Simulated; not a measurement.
# LuBi2O4BrC, PBE: a self-consistent calculation at fixed positions

Program: an electronic-structure code (development build), plane waves with its own PAW datasets. The cell is a crystal's, with a point defect. It was generated, and needn't be a real material.

## Input

Lengths are in Å, energies in eV and positions fractional. Keys for the starting density, mixing and convergence are left out.

```yaml
crystal:
  lattice:
    - [3.853001, -0.005697, 0.006318]
    - [-0.005697, 3.838605, -0.001848]
    - [0.015002, -0.004389, 9.176937]
  atoms:
    - { symbol: Lu, position: [0.996742, 0.987912, 0.99118] }
    - { symbol: Bi, position: [0.491319, 0.47531, 0.71702] }
    - { symbol: Bi, position: [0.506624, 0.510307, 0.276488] }
    - { symbol: O, position: [0.49044, 0.974349, 0.855679] }
    - { symbol: O, position: [0.99372, 0.466466, 0.858409] }
    - { symbol: O, position: [0.51311, 0.999583, 0.139668] }
    - { symbol: O, position: [0.019592, 0.489208, 0.13753] }
    - { symbol: Br, position: [0.030353, 0.013938, 0.486741] }
    - { symbol: C, position: [0.503523, 0.775646, 0.508762] }
kpoints:
  mp_grid: { grid: [5, 5, 2], shift: [0.5, 0.5, 0.5] }
magnetization:
  spin_polarized: false
scf:
  occupations: { method: fermi_dirac }
  lower_state_search: "off"
hamiltonian:
  pseudopotentials: { kind: paw }
  xc: pbe
total_charge: 1
basis:
  ecutwfc: 420
```

## Result

- Free energy: -44838.7038 eV per cell, -4982.0782 eV per atom (its zero depends on the PAW datasets)
- Energy extrapolated to zero smearing: -44838.6545 eV per cell
- Valence electrons: 89
- k-points at the start of the run: 25
- Spin: not polarised

Electrons near each atom are the smooth valence density's integral over a sphere (radii in Å: Lu 1.40, Bi 1.40, O 0.95, Br 1.40, C 1.06). The spheres may overlap, only waves up to 11 Å⁻¹ are summed, and the values aren't ionic charges.

| Atom | Electrons |
|---|---|
| Lu 1 | 22.96 |
| Bi 2 | 12.70 |
| Bi 3 | 12.67 |
| O 4 | 5.62 |
| O 5 | 5.62 |
| O 6 | 5.60 |
| O 7 | 5.59 |
| Br 8 | 6.14 |
| C 9 | 3.55 |

Long-wave Fourier components of the smooth valence density, as its integral over the cell times exp(-iG·r), in electrons:

| h k l | d, Å | Re | Im |
|---|---|---|---|
| 0 0 1 | 9.177 | 23.5 | 1.08 |
| 0 0 2 | 4.588 | 3.79 | 1.77 |
| 1 0 0 | 3.853 | 1.03 | -0.72 |
| 0 1 0 | 3.839 | 4.60 | 2.44 |
| 1 0 1 | 3.557 | 22.2 | 1.50 |
| 1 0 -1 | 3.548 | 20.8 | 0.18 |
| 0 1 -1 | 3.542 | 16.4 | -2.02 |
| 0 1 1 | 3.540 | 19.7 | -0.08 |
| 0 0 3 | 3.059 | 4.46 | 2.43 |
| 1 0 2 | 2.955 | 31.6 | 3.21 |
| 1 0 -2 | 2.946 | 32.1 | -3.17 |
| 0 1 -2 | 2.946 | 34.3 | 1.17 |
| 0 1 2 | 2.943 | 33.0 | 6.78 |
| 1 -1 0 | 2.723 | 15.7 | 2.66 |

This state isn't known to be the ground state.
